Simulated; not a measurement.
# Rb2Au3Sb2, a composed functional: a self-consistent calculation at fixed positions

Program: an electronic-structure code (development build), plane waves with its own PAW datasets. The cell is a crystal's, with a point defect. It was generated, and needn't be a real material.

## Input

Lengths are in Å, energies in eV and positions fractional. Keys for the starting density, mixing and convergence are left out.

```yaml
crystal:
  lattice:
    - [3.218381, 5.502093, 0.031745]
    - [-3.309134, 5.554489, -0.034587]
    - [-3.204449, 1.867117, 7.250978]
  atoms:
    - { symbol: Rb, position: [0.506141, 0.002721, 0.497013] }
    - { symbol: Rb, position: [0.913712, 0.169903, 0.752979] }
    - { symbol: Au, position: [0.504865, 0.493113, 0.994622] }
    - { symbol: Au, position: [0.003499, 0.500117, 0.000498] }
    - { symbol: Au, position: [0.512003, 0.99256, 0.004155] }
    - { symbol: Sb, position: [0.250047, 0.506634, 0.745649] }
    - { symbol: Sb, position: [0.748076, 0.497356, 0.255856] }
kpoints:
  mp_grid: { grid: [4, 4, 3], shift: [0.0, 0.0, 0.0] }
magnetization:
  spin_polarized: false
scf:
  occupations: { method: tetrahedron }
  lower_state_search: "off"
hamiltonian:
  pseudopotentials: { kind: paw }
  xc: { exchange: { rpbe: 0.73, pbe: 0.27 }, correlation: lyp }
basis:
  ecutwfc: 420
```

## Result

- Free energy: -58955.8972 eV per cell, -8422.2710 eV per atom (its zero depends on the PAW datasets)
- Valence electrons: 105
- k-points at the start of the run: 26
- Spin: not polarised

Electrons near each atom are the smooth valence density's integral over a sphere (radii in Å: Rb 1.40, Au 1.40, Sb 1.40). The spheres may overlap, only waves up to 11 Å⁻¹ are summed, and the values aren't ionic charges.

| Atom | Electrons |
|---|---|
| Rb 1 | 7.42 |
| Rb 2 | 7.47 |
| Au 3 | 17.88 |
| Au 4 | 17.87 |
| Au 5 | 17.82 |
| Sb 6 | 13.27 |
| Sb 7 | 13.21 |

Long-wave Fourier components of the smooth valence density, as its integral over the cell times exp(-iG·r), in electrons:

| h k l | d, Å | Re | Im |
|---|---|---|---|
| 0 0 1 | 7.284 | 44.0 | 7.49 |
| 0 1 1 | 5.456 | -16.8 | 2.25 |
| 1 0 0 | 5.429 | -17.3 | 5.08 |
| 1 1 0 | 5.359 | -16.1 | -1.93 |
| 0 1 0 | 5.063 | -30.6 | -5.41 |
| 1 0 -1 | 4.935 | -30.0 | -4.53 |
| 1 1 1 | 4.932 | -30.1 | 7.49 |
| 1 0 1 | 3.938 | 10.1 | 5.68 |
| 0 1 2 | 3.896 | 10.3 | 2.93 |
| 1 1 -1 | 3.886 | 9.92 | -5.15 |
| 0 0 2 | 3.642 | 20.0 | 0.78 |
| 0 1 -1 | 3.489 | -21.0 | -1.42 |
| 1 1 2 | 3.428 | -21.2 | 5.09 |
| 1 0 -2 | 3.412 | -20.2 | -0.82 |

This state isn't known to be the ground state.
